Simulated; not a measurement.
# Ni2F4, r2SCAN +U: a self-consistent calculation at fixed positions

Program: an electronic-structure code (development build), plane waves with its own PAW datasets. The cell matches entry 9009077 of the Crystallography Open Database, at 0.987 times its volume per atom.

## Input

Lengths are in Å, energies in eV and positions fractional. Keys for the starting density, mixing and convergence are left out.

```yaml
crystal:
  lattice:
    - [4.6298028, 0.0, 0.0]
    - [0.0, 4.6298028, 0.0]
    - [0.0, 0.0, 3.06981033]
  atoms:
    - { symbol: Ni, position: [0.0, 0.0, 0.0], spin: 2.0 }
    - { symbol: Ni, position: [0.5, 0.5, 0.5], spin: -2.0 }
    - { symbol: F, position: [0.302, 0.302, 0.0] }
    - { symbol: F, position: [0.198, 0.802, 0.5] }
    - { symbol: F, position: [0.698, 0.698, 0.0] }
    - { symbol: F, position: [0.802, 0.198, 0.5] }
kpoints:
  mp_grid: { grid: [4, 4, 6], shift: [0.5, 0.5, 0.5] }
magnetization:
  spin_polarized: true
scf:
  occupations: { method: fermi_dirac }
hamiltonian:
  pseudopotentials: { kind: paw }
  xc: r2scan
  hubbard:
    projectors: all-electron-ortho-atomic
    sites: [{ species: Ni, l: d, u_eff: 3.97 }]
basis:
  ecutwfc: 500
```

## Result

- Free energy: -14930.7224 eV per cell, -2488.4537 eV per atom (its zero depends on the PAW datasets)
- Energy extrapolated to zero smearing: -14930.7224 eV per cell
- Valence electrons: 64
- k-points at the start of the run: 18
- Spin: collinear
- Total spin moment of the cell: about 0.0 μB

Electrons near each atom are the smooth valence density's integral over a sphere (radii in Å: Ni 1.38, F 0.96). The spheres may overlap, only waves up to 11 Å⁻¹ are summed, and the values aren't ionic charges. The spin moments are the program's own, from other spheres that don't overlap.

| Atom | Electrons | Spin moment, μB |
|---|---|---|
| Ni 1 | 17.58 | 1.76 |
| Ni 2 | 17.58 | -1.76 |
| F 3 | 6.78 | -0.03 |
| F 4 | 6.78 | 0.03 |
| F 5 | 6.78 | -0.03 |
| F 6 | 6.78 | 0.03 |

Long-wave Fourier components of the smooth valence density, as its integral over the cell times exp(-iG·r), in electrons:

| h k l | d, Å | Re | Im |
|---|---|---|---|
| 1 1 0 | 3.274 | 30.0 | 0.00 |
| 1 -1 0 | 3.274 | 30.0 | 0.00 |
| 0 1 1 | 2.558 | 18.4 | 0.00 |
| 0 1 -1 | 2.558 | 18.4 | 0.00 |
| 1 0 1 | 2.558 | 18.4 | 0.00 |
| 1 0 -1 | 2.558 | 18.4 | 0.00 |
| 0 2 0 | 2.315 | 8.73 | 0.00 |
| 2 0 0 | 2.315 | 8.73 | 0.00 |
| 1 1 1 | 2.239 | -16.1 | 0.00 |
| 1 1 -1 | 2.239 | -16.1 | 0.00 |
| 1 -1 1 | 2.239 | 16.1 | 0.00 |
| 1 -1 -1 | 2.239 | 16.1 | 0.00 |
| 1 2 0 | 2.071 | 9.57 | 0.00 |
| 1 -2 0 | 2.071 | -9.57 | 0.00 |

This state isn't known to be the ground state.
